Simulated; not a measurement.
# Cs2InNaF6, LC-ωPBE: a self-consistent calculation at fixed positions

Program: an electronic-structure code (development build), plane waves with its own PAW datasets. The cell matches entry 1539079 of the Crystallography Open Database, at 0.975 times its volume per atom.

## Input

Lengths are in Å, energies in eV and positions fractional. Keys for the starting density, mixing and convergence are left out.

```yaml
crystal:
  lattice:
    - [0.0, 4.4147, 4.4147]
    - [4.4147, 0.0, 4.4147]
    - [4.4147, 4.4147, 0.0]
  atoms:
    - { symbol: Cs, position: [0.25, 0.25, 0.25] }
    - { symbol: Cs, position: [0.75, 0.75, 0.75] }
    - { symbol: In, position: [0.0, 0.0, 0.0] }
    - { symbol: Na, position: [0.5, 0.5, 0.5] }
    - { symbol: F, position: [0.771, 0.229, 0.229] }
    - { symbol: F, position: [0.229, 0.771, 0.229] }
    - { symbol: F, position: [0.229, 0.771, 0.771] }
    - { symbol: F, position: [0.771, 0.229, 0.771] }
    - { symbol: F, position: [0.229, 0.229, 0.771] }
    - { symbol: F, position: [0.771, 0.771, 0.229] }
kpoints:
  mp_grid: { grid: [2, 2, 2], shift: [0, 0, 0] }
magnetization:
  spin_polarized: false
scf:
  occupations: { method: fermi_dirac }
hamiltonian:
  pseudopotentials: { kind: paw }
  xc: lc_wpbe
basis:
  ecutwfc: 420
```

## Result

The hybrid ran on the mesh above. Its free energy and density were then corrected to a 4×4×4 mesh, by adding the change that a PBE run showed between the two meshes.

- Free energy: -23289.8571 eV per cell, -2328.9857 eV per atom (its zero depends on the PAW datasets)
- Valence electrons: 82
- k-points at the start of the run: 3
- Spin: not polarised

Electrons near each atom are the smooth valence density's integral over a sphere (radii in Å: Cs 1.40, In 1.40, Na 1.40, F 0.96). The spheres may overlap, only waves up to 11 Å⁻¹ are summed, and the values aren't ionic charges.

| Atom | Electrons |
|---|---|
| Cs 1 | 6.72 |
| Cs 2 | 6.72 |
| In 3 | 12.00 |
| Na 4 | 8.28 |
| F 5 | 6.75 |
| F 6 | 6.75 |
| F 7 | 6.75 |
| F 8 | 6.75 |
| F 9 | 6.75 |
| F 10 | 6.75 |

Long-wave Fourier components of the smooth valence density, as its integral over the cell times exp(-iG·r), in electrons:

| h k l | d, Å | Re | Im |
|---|---|---|---|
| 0 0 1 | 5.098 | 7.58 | 0.00 |
| 0 1 0 | 5.098 | 7.58 | 0.00 |
| 1 0 0 | 5.098 | 7.58 | 0.00 |
| 1 1 1 | 5.098 | 7.58 | 0.00 |
| 0 1 1 | 4.415 | 19.9 | 0.00 |
| 1 0 1 | 4.415 | 19.9 | 0.00 |
| 1 1 0 | 4.415 | 19.9 | 0.00 |
| 0 1 -1 | 3.122 | 10.4 | 0.00 |
| 1 0 -1 | 3.122 | 10.4 | 0.00 |
| 1 1 2 | 3.122 | 10.4 | 0.00 |
| 1 -1 0 | 3.122 | 10.4 | 0.00 |
| 1 2 1 | 3.122 | 10.4 | 0.00 |
| 2 1 1 | 3.122 | 10.4 | 0.00 |
| 0 1 2 | 2.662 | -0.82 | 0.00 |

This state isn't known to be the ground state.
